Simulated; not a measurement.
# Cu4La4Se4O4, PBE +U: a self-consistent calculation at fixed positions

Program: an electronic-structure code (development build), plane waves with its own PAW datasets. The cell matches entry 1532344 of the Crystallography Open Database, at 1.025 times its volume per atom.

## Input

Lengths are in Å, energies in eV and positions fractional. Keys for the starting density, mixing and convergence are left out.

```yaml
crystal:
  lattice:
    - [4.10128299, 0.0, 8.87139723]
    - [0.0, 4.10128299, 0.0]
    - [4.10128299, 0.0, -8.87139723]
  atoms:
    - { symbol: Cu, position: [0.375, 0.75, 0.875] }
    - { symbol: Cu, position: [0.875, 0.75, 0.375] }
    - { symbol: Cu, position: [0.125, 0.25, 0.625] }
    - { symbol: Cu, position: [0.625, 0.25, 0.125] }
    - { symbol: La, position: [0.1949, 0.25, 0.0551] }
    - { symbol: La, position: [0.6949, 0.25, 0.5551] }
    - { symbol: La, position: [0.3051, 0.75, 0.4449] }
    - { symbol: La, position: [0.8051, 0.75, 0.9449] }
    - { symbol: Se, position: [0.4599, 0.25, 0.7901] }
    - { symbol: Se, position: [0.9599, 0.25, 0.2901] }
    - { symbol: Se, position: [0.0401, 0.75, 0.7099] }
    - { symbol: Se, position: [0.5401, 0.75, 0.2099] }
    - { symbol: O, position: [0.125, 0.75, 0.125] }
    - { symbol: O, position: [0.625, 0.75, 0.625] }
    - { symbol: O, position: [0.375, 0.25, 0.375] }
    - { symbol: O, position: [0.875, 0.25, 0.875] }
kpoints:
  mp_grid: { grid: [3, 5, 3], shift: [0.0, 0.5, 0.0] }
magnetization:
  spin_polarized: true
scf:
  occupations: { method: fermi_dirac, width: 0.0361 }
hamiltonian:
  pseudopotentials: { kind: paw }
  xc: pbe
  hubbard:
    projectors: all-electron-ortho-atomic
    sites: [{ species: Cu, l: d, u_eff: 5.3 }]
basis:
  ecutwfc: 420
```

## Result

- Free energy: -75667.9601 eV per cell, -4729.2475 eV per atom (its zero depends on the PAW datasets)
- Energy extrapolated to zero smearing: -75667.9601 eV per cell
- Valence electrons: 208
- k-points at the start of the run: 12
- Spin: collinear, with every site's spin moment under 0.01 μB

Electrons near each atom are the smooth valence density's integral over a sphere (radii in Å: Cu 1.40, La 1.40, Se 1.40, O 0.95). The spheres may overlap, only waves up to 11 Å⁻¹ are summed, and the values aren't ionic charges.

| Atom | Electrons |
|---|---|
| Cu 1 | 18.48 |
| Cu 2 | 18.48 |
| Cu 3 | 18.48 |
| Cu 4 | 18.48 |
| La 5 | 8.26 |
| La 6 | 8.26 |
| La 7 | 8.26 |
| La 8 | 8.26 |
| Se 9 | 15.17 |
| Se 10 | 15.17 |
| Se 11 | 15.17 |
| Se 12 | 15.17 |
| O 13 | 5.70 |
| O 14 | 5.70 |
| O 15 | 5.70 |
| O 16 | 5.70 |

Long-wave Fourier components of the smooth valence density, as its integral over the cell times exp(-iG·r), in electrons:

| h k l | d, Å | Re | Im |
|---|---|---|---|
| 1 0 -1 | 8.871 | -54.9 | 0.00 |
| 2 0 -2 | 4.436 | 55.2 | 0.00 |
| 0 0 2 | 3.723 | -26.4 | 0.00 |
| 1 1 -1 | 3.723 | 26.4 | 0.00 |
| 1 -1 -1 | 3.723 | -26.4 | 0.00 |
| 2 0 0 | 3.723 | 26.4 | 0.00 |
| 1 0 -3 | 3.011 | 52.9 | 0.00 |
| 2 1 -2 | 3.011 | -52.9 | 0.00 |
| 2 -1 -2 | 3.011 | 52.9 | 0.00 |
| 3 0 -1 | 3.011 | -52.9 | 0.00 |
| 3 0 -3 | 2.957 | -10.7 | 0.00 |
| 1 1 1 | 2.900 | 17.6 | 0.00 |
| 1 -1 1 | 2.900 | -17.6 | 0.00 |
| 0 1 2 | 2.756 | -28.0 | 0.00 |

This state isn't known to be the ground state.
